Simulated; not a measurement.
# HoN, PBE +U with spin-orbit coupling: a self-consistent calculation at fixed positions

Program: an electronic-structure code (development build), plane waves with its own PAW datasets. The cell is a known structure type with other elements put in, at an estimated volume. It was generated, and needn't be a real material.

## Input

Lengths are in Å, energies in eV and positions fractional. Keys for the starting density, mixing and convergence are left out.

```yaml
crystal:
  lattice:
    - [0.0, 2.36552877, 2.36552877]
    - [2.36552877, 0.0, 2.36552877]
    - [2.36552877, 2.36552877, 0.0]
  atoms:
    - { symbol: Ho, position: [0.992453183, 0.090845291, 0.960701158] }
    - { symbol: "N", position: [0.507899904, 0.535532749, 0.445426346] }
kpoints:
  mp_grid: { grid: [7, 7, 7], shift: [0.0, 0.0, 0.0] }
magnetization:
  noncollinear: true
  spin_orbit: true
scf:
  occupations: { method: fermi_dirac }
hamiltonian:
  pseudopotentials: { kind: paw_fr }
  xc: pbe
  hubbard:
    projectors: all-electron-ortho-atomic
    sites: [{ species: Ho, l: f, u_eff: 3.0 }]
basis:
  ecutwfc: 420
```

## Result

- Free energy: -11716.2293 eV per cell, -5858.1147 eV per atom (its zero depends on the PAW datasets)
- Energy extrapolated to zero smearing: -11716.2248 eV per cell
- Valence electrons: 26
- k-points at the start of the run: 172
- Spin: spinor wavefunctions, with every site's spin moment under 0.01 μB

Electrons near each atom are the smooth valence density's integral over a sphere (radii in Å: Ho 1.40, N 1.02). The spheres may overlap, only waves up to 11 Å⁻¹ are summed, and the values aren't ionic charges.

| Atom | Electrons |
|---|---|
| Ho 1 | 19.21 |
| N 2 | 4.93 |

Eigenvalues of the Hubbard occupation matrices (spin and orbital together):

- Ho 1 4f: 0.03 0.03 0.06 0.06 0.99 0.99 0.99 0.99 1.00 1.00 1.00 1.00 1.00 1.00

Long-wave Fourier components of the smooth valence density, as its integral over the cell times exp(-iG·r), in electrons:

| h k l | d, Å | Re | Im |
|---|---|---|---|
| 0 0 1 | 2.732 | 9.17 | 1.99 |
| 0 1 0 | 2.732 | 7.45 | -6.10 |
| 1 0 0 | 2.732 | 9.36 | 0.76 |
| 1 1 1 | 2.732 | 8.90 | -3.68 |
| 0 1 1 | 2.365 | 13.3 | -3.17 |
| 1 0 1 | 2.365 | 13.3 | 4.02 |
| 1 1 0 | 2.365 | 12.3 | -6.28 |
| 0 1 -1 | 1.673 | 6.07 | -5.97 |
| 1 0 -1 | 1.673 | 8.30 | -1.95 |
| 1 1 2 | 1.673 | 8.43 | 0.35 |
| 1 2 1 | 1.673 | 6.12 | -5.57 |
| 1 -1 0 | 1.673 | 7.20 | 4.39 |
| 2 1 1 | 1.673 | 8.36 | -1.60 |
| 0 1 2 | 1.427 | 4.60 | -0.81 |

A later search on this cell and these settings reached a lower state, so the state above isn't the ground state. An open f shell has many self-consistent states, and a run often ends in a higher one.
